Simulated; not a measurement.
# Rb3Tb3Sb2, r2SCAN: a self-consistent calculation at fixed positions

Program: an electronic-structure code (development build), plane waves with its own PAW datasets. The cell is a known structure type with other elements put in, at an estimated volume. It was generated, and needn't be a real material.

## Input

Lengths are in Å, energies in eV and positions fractional. Keys for the starting density, mixing and convergence are left out.

```yaml
crystal:
  lattice:
    - [3.32433787, 5.75792083, 0.0]
    - [-3.32433787, 5.75792083, 0.0]
    - [-3.32433787, 1.91930296, 7.46079845]
  atoms:
    - { symbol: Rb, position: [0.5, 0.0, 0.5], spin: 0.0 }
    - { symbol: Rb, position: [0.0813, 0.8374, 0.2439], spin: 0.0 }
    - { symbol: Rb, position: [0.9187, 0.1626, 0.7561], spin: 0.0 }
    - { symbol: Tb, position: [0.5, 0.5, 0.0], spin: 6.0 }
    - { symbol: Tb, position: [0.0, 0.5, 0.0], spin: 6.0 }
    - { symbol: Tb, position: [0.5, 0.0, 0.0], spin: 6.0 }
    - { symbol: Sb, position: [0.2471, 0.5058, 0.7413], spin: 0.0 }
    - { symbol: Sb, position: [0.7529, 0.4942, 0.2587], spin: 0.0 }
kpoints:
  mp_grid: { grid: [3, 4, 3], shift: [0.5, 0.0, 0.5] }
magnetization:
  spin_polarized: true
scf:
  occupations: { method: cold, width: 0.2243 }
hamiltonian:
  pseudopotentials: { kind: paw }
  xc: r2scan
basis:
  ecutwfc: 500
```

## Result

- Free energy: -52702.3460 eV per cell, -6587.7932 eV per atom (its zero depends on the PAW datasets)
- Energy extrapolated to zero smearing: -52702.3480 eV per cell
- Valence electrons: 114
- k-points at the start of the run: 19
- Spin: collinear
- Total spin moment of the cell: about 21.9 μB

Electrons near each atom are the smooth valence density's integral over a sphere (radii in Å: Rb 1.40, Tb 1.40, Sb 1.40). The spheres may overlap, only waves up to 11 Å⁻¹ are summed, and the values aren't ionic charges. The spin moments are the program's own, from other spheres that don't overlap.

| Atom | Electrons | Spin moment, μB |
|---|---|---|
| Rb 1 | 7.46 | 0.05 |
| Rb 2 | 7.51 | 0.12 |
| Rb 3 | 7.51 | 0.12 |
| Tb 4 | 16.97 | 6.32 |
| Tb 5 | 16.98 | 6.32 |
| Tb 6 | 16.98 | 6.33 |
| Sb 7 | 13.49 | -0.01 |
| Sb 8 | 13.49 | -0.01 |

Long-wave Fourier components of the smooth valence density, as its integral over the cell times exp(-iG·r), in electrons:

| h k l | d, Å | Re | Im |
|---|---|---|---|
| 0 0 1 | 7.461 | 43.0 | 0.00 |
| 1 1 0 | 5.576 | -10.4 | 0.00 |
| 0 1 1 | 5.576 | -10.4 | 0.00 |
| 1 0 0 | 5.576 | -10.4 | 0.00 |
| 1 0 -1 | 5.120 | -26.9 | 0.00 |
| 1 1 1 | 5.120 | -26.9 | 0.00 |
| 0 1 0 | 5.120 | -26.9 | 0.00 |
| 1 0 1 | 4.013 | 8.54 | 0.00 |
| 1 1 -1 | 4.013 | 8.54 | 0.00 |
| 0 1 2 | 4.013 | 8.54 | 0.00 |
| 0 0 2 | 3.730 | 14.0 | 0.00 |
| 1 0 -2 | 3.534 | -24.4 | 0.00 |
| 1 1 2 | 3.534 | -24.4 | 0.00 |
| 0 1 -1 | 3.534 | -24.4 | 0.00 |

This state isn't known to be the ground state. An open f shell has many self-consistent states, and a run often ends in a higher one.
